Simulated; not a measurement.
# N5AsPt, a composed functional: a self-consistent calculation at fixed positions

Program: an electronic-structure code (development build), plane waves with its own PAW datasets. The cell is a known structure type with other elements put in, at an estimated volume. It was generated, and needn't be a real material.

## Input

Lengths are in Å, energies in eV and positions fractional. Keys for the starting density, mixing and convergence are left out.

```yaml
crystal:
  lattice:
    - [3.475194, 0.0, 0.0]
    - [0.0, 3.475194, 0.0]
    - [0.0, 0.0, 6.269902]
  atoms:
    - { symbol: "N", position: [0.0, 0.5, 0.27938] }
    - { symbol: "N", position: [0.5, 0.0, 0.27938] }
    - { symbol: "N", position: [0.0, 0.5, 0.72062] }
    - { symbol: "N", position: [0.5, 0.0, 0.72062] }
    - { symbol: "N", position: [0.0, 0.0, 0.0] }
    - { symbol: As, position: [0.0, 0.0, 0.5] }
    - { symbol: Pt, position: [0.5, 0.5, 0.0] }
kpoints:
  mp_grid: { grid: [5, 5, 3], shift: [0.5, 0.5, 0.0] }
magnetization:
  spin_polarized: false
scf:
  occupations: { method: fermi_dirac, width: 0.051 }
  lower_state_search: "off"
hamiltonian:
  pseudopotentials: { kind: paw }
  xc:
    exchange: { pbe: { weight: 1.0, kappa: 1.059, mu: 0.2513 } }
    correlation: pbe
basis:
  ecutwfc: 420
```

## Result

- Free energy: -19371.6411 eV per cell, -2767.3773 eV per atom (its zero depends on the PAW datasets)
- Energy extrapolated to zero smearing: -19371.6244 eV per cell
- Valence electrons: 58
- k-points at the start of the run: 12
- Spin: not polarised

Electrons near each atom are the smooth valence density's integral over a sphere (radii in Å: N 1.02, As 1.40, Pt 1.40). The spheres may overlap, only waves up to 11 Å⁻¹ are summed, and the values aren't ionic charges.

| Atom | Electrons |
|---|---|
| N 1 | 4.44 |
| N 2 | 4.44 |
| N 3 | 4.44 |
| N 4 | 4.44 |
| N 5 | 4.33 |
| As 6 | 14.12 |
| Pt 7 | 16.55 |

Long-wave Fourier components of the smooth valence density, as its integral over the cell times exp(-iG·r), in electrons:

| h k l | d, Å | Re | Im |
|---|---|---|---|
| 0 0 1 | 6.270 | 3.64 | 0.00 |
| 0 1 0 | 3.475 | 2.32 | 0.00 |
| 1 0 0 | 3.475 | 2.32 | 0.00 |
| 0 0 2 | 3.135 | 12.0 | 0.00 |
| 0 1 1 | 3.039 | -17.6 | 0.00 |
| 0 1 -1 | 3.039 | -17.6 | 0.00 |
| 1 0 1 | 3.039 | -17.6 | 0.00 |
| 1 0 -1 | 3.039 | -17.6 | 0.00 |
| 1 1 0 | 2.457 | 9.20 | 0.00 |
| 1 -1 0 | 2.457 | 9.20 | 0.00 |
| 0 1 2 | 2.328 | 2.60 | 0.00 |
| 0 1 -2 | 2.328 | 2.60 | 0.00 |
| 1 0 2 | 2.328 | 2.60 | 0.00 |
| 1 0 -2 | 2.328 | 2.60 | 0.00 |

This state isn't known to be the ground state.
